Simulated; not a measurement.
# S8Rb2Er4Cu2, PBE: a self-consistent calculation at fixed positions

Program: an electronic-structure code (development build), plane waves with its own PAW datasets. The cell is a slab in vacuum. It was generated, and needn't be a real material.

## Input

Lengths are in Å, energies in eV and positions fractional. Keys for the starting density, mixing and convergence are left out.

```yaml
crystal:
  lattice:
    - [7.187208, 0.0, 0.0]
    - [1.083966, -3.868142, 0.0]
    - [0.0, 0.0, 26.950676]
  atoms:
    - { symbol: S, position: [0.980611, 0.03301, 0.094846] }
    - { symbol: S, position: [0.013629, 0.039512, 0.353641] }
    - { symbol: Rb, position: [0.813, 0.109581, 0.484506] }
    - { symbol: Rb, position: [0.224916, 0.866865, 0.220127] }
    - { symbol: Er, position: [0.271555, 0.362184, 0.064067] }
    - { symbol: Er, position: [0.743224, 0.649241, 0.324435] }
    - { symbol: Er, position: [0.730007, 0.688801, 0.129347] }
    - { symbol: Er, position: [0.271031, 0.364456, 0.386584] }
    - { symbol: S, position: [0.483331, 0.346806, 0.297948] }
    - { symbol: S, position: [0.532056, 0.706542, 0.037915] }
    - { symbol: S, position: [0.504033, 0.77992, 0.411529] }
    - { symbol: S, position: [0.461658, 0.277283, 0.148964] }
    - { symbol: S, position: [0.14677, 0.443528, 0.485946] }
    - { symbol: S, position: [0.860957, 0.592843, 0.227103] }
    - { symbol: Cu, position: [0.339844, 0.872467, 0.482397] }
    - { symbol: Cu, position: [0.690952, 0.151224, 0.222814] }
kpoints:
  mp_grid: { grid: [3, 5, 1], shift: [0.5, 0.5, 0.0] }
magnetization:
  spin_polarized: false
scf:
  occupations: { method: fermi_dirac }
  lower_state_search: "off"
hamiltonian:
  pseudopotentials: { kind: paw }
  xc: pbe
basis:
  ecutwfc: 420
```

## Result

- Free energy: -75366.9361 eV per cell, -4710.4335 eV per atom (its zero depends on the PAW datasets)
- Energy extrapolated to zero smearing: -75365.7514 eV per cell
- Valence electrons: 192
- k-points at the start of the run: 8
- Spin: not polarised

Electrons near each atom are the smooth valence density's integral over a sphere (radii in Å: S 1.32, Rb 1.40, Er 1.40, Cu 1.40). The spheres may overlap, only waves up to 11 Å⁻¹ are summed, and the values aren't ionic charges.

| Atom | Electrons |
|---|---|
| S 1 | 5.28 |
| S 2 | 5.33 |
| Rb 3 | 7.48 |
| Rb 4 | 7.50 |
| Er 5 | 19.88 |
| Er 6 | 19.92 |
| Er 7 | 19.92 |
| Er 8 | 19.97 |
| S 9 | 5.35 |
| S 10 | 5.21 |
| S 11 | 5.46 |
| S 12 | 5.39 |
| S 13 | 5.31 |
| S 14 | 5.41 |
| Cu 15 | 18.48 |
| Cu 16 | 18.51 |

Long-wave Fourier components of the smooth valence density, as its integral over the cell times exp(-iG·r), in electrons:

| h k l | d, Å | Re | Im |
|---|---|---|---|
| 0 0 1 | 26.951 | -15.3 | -118 |
| 0 0 2 | 13.475 | 7.09 | -2.10 |
| 0 0 3 | 8.984 | -15.1 | -43.7 |
| 1 0 0 | 6.921 | -24.4 | 0.59 |
| 0 0 4 | 6.738 | -4.56 | -7.57 |
| 1 0 1 | 6.703 | 22.2 | 30.8 |
| 1 0 -1 | 6.703 | -21.6 | 3.51 |
| 1 0 2 | 6.156 | 12.1 | -50.4 |
| 1 0 -2 | 6.156 | -19.6 | -51.7 |
| 1 0 3 | 5.482 | -35.4 | 0.10 |
| 1 0 -3 | 5.482 | 42.0 | -11.1 |
| 0 0 5 | 5.390 | -22.0 | -12.3 |
| 1 0 4 | 4.828 | -3.98 | -9.45 |
| 1 0 -4 | 4.828 | -6.11 | 0.59 |

This state isn't known to be the ground state.
